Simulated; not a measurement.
# SiFe2V, a composed functional: a self-consistent calculation at fixed positions

Program: an electronic-structure code (development build), plane waves with its own PAW datasets. The cell matches entry 1539793 of the Crystallography Open Database, at 1.004 times its volume per atom.

## Input

Lengths are in Å, energies in eV and positions fractional. Keys for the starting density, mixing and convergence are left out.

```yaml
crystal:
  lattice:
    - [0.0, 2.81834053, 2.81834053]
    - [2.81834053, 0.0, 2.81834053]
    - [2.81834053, 2.81834053, 0.0]
  atoms:
    - { symbol: Si, position: [0.5, 0.5, 0.5], spin: 0.0 }
    - { symbol: Fe, position: [0.25, 0.25, 0.25], spin: 2.8 }
    - { symbol: Fe, position: [0.75, 0.75, 0.75], spin: -2.8 }
    - { symbol: V, position: [0.0, 0.0, 0.0], spin: 1.4 }
  symmetry: { detect: false, time_reversal: true }
kpoints:
  mp_grid: { grid: [6, 6, 6], shift: [0, 0, 0] }
magnetization:
  spin_polarized: true
scf:
  occupations: { method: fermi_dirac, width: 0.0144 }
hamiltonian:
  pseudopotentials: { kind: paw }
  xc:
    exchange: pbe
    correlation: pbe
    exx: { coeff: 0.334, omega: 0.253 }
basis:
  ecutwfc: 420
```

## Result

- Free energy: -12504.9567 eV per cell, -3126.2392 eV per atom (its zero depends on the PAW datasets)
- Valence electrons: 49
- Spin: collinear
- Total spin moment of the cell: about -3.0 μB

Electrons near each atom are the smooth valence density's integral over a sphere (radii in Å: Si 1.40, Fe 1.40, V 1.40). The spheres may overlap, only waves up to 11 Å⁻¹ are summed, and the values aren't ionic charges. The spin moments are the program's own, from other spheres that don't overlap.

| Atom | Electrons | Spin moment, μB |
|---|---|---|
| Si 1 | 4.04 | 0.03 |
| Fe 2 | 16.32 | -2.52 |
| Fe 3 | 16.32 | -2.52 |
| V 4 | 12.75 | 1.56 |

Long-wave Fourier components of the smooth valence density, as its integral over the cell times exp(-iG·r), in electrons:

| h k l | d, Å | Re | Im |
|---|---|---|---|
| 0 1 0 | 3.254 | 7.45 | 0.00 |
| 1 0 0 | 3.254 | 7.45 | 0.00 |
| 0 0 1 | 3.254 | 7.45 | 0.00 |
| 1 1 1 | 3.254 | 7.46 | 0.00 |
| 0 1 1 | 2.818 | -13.3 | 0.00 |
| 1 0 1 | 2.818 | -13.3 | 0.00 |
| 1 1 0 | 2.818 | -13.3 | 0.00 |
| 1 -1 0 | 1.993 | 22.2 | 0.00 |
| 0 1 -1 | 1.993 | 22.2 | 0.00 |
| 1 0 -1 | 1.993 | 22.2 | 0.00 |
| 1 1 2 | 1.993 | 22.4 | 0.00 |
| 1 2 1 | 1.993 | 22.4 | 0.00 |
| 2 1 1 | 1.993 | 22.4 | 0.00 |
| 1 -1 1 | 1.700 | 4.74 | 0.00 |

This state isn't known to be the ground state.
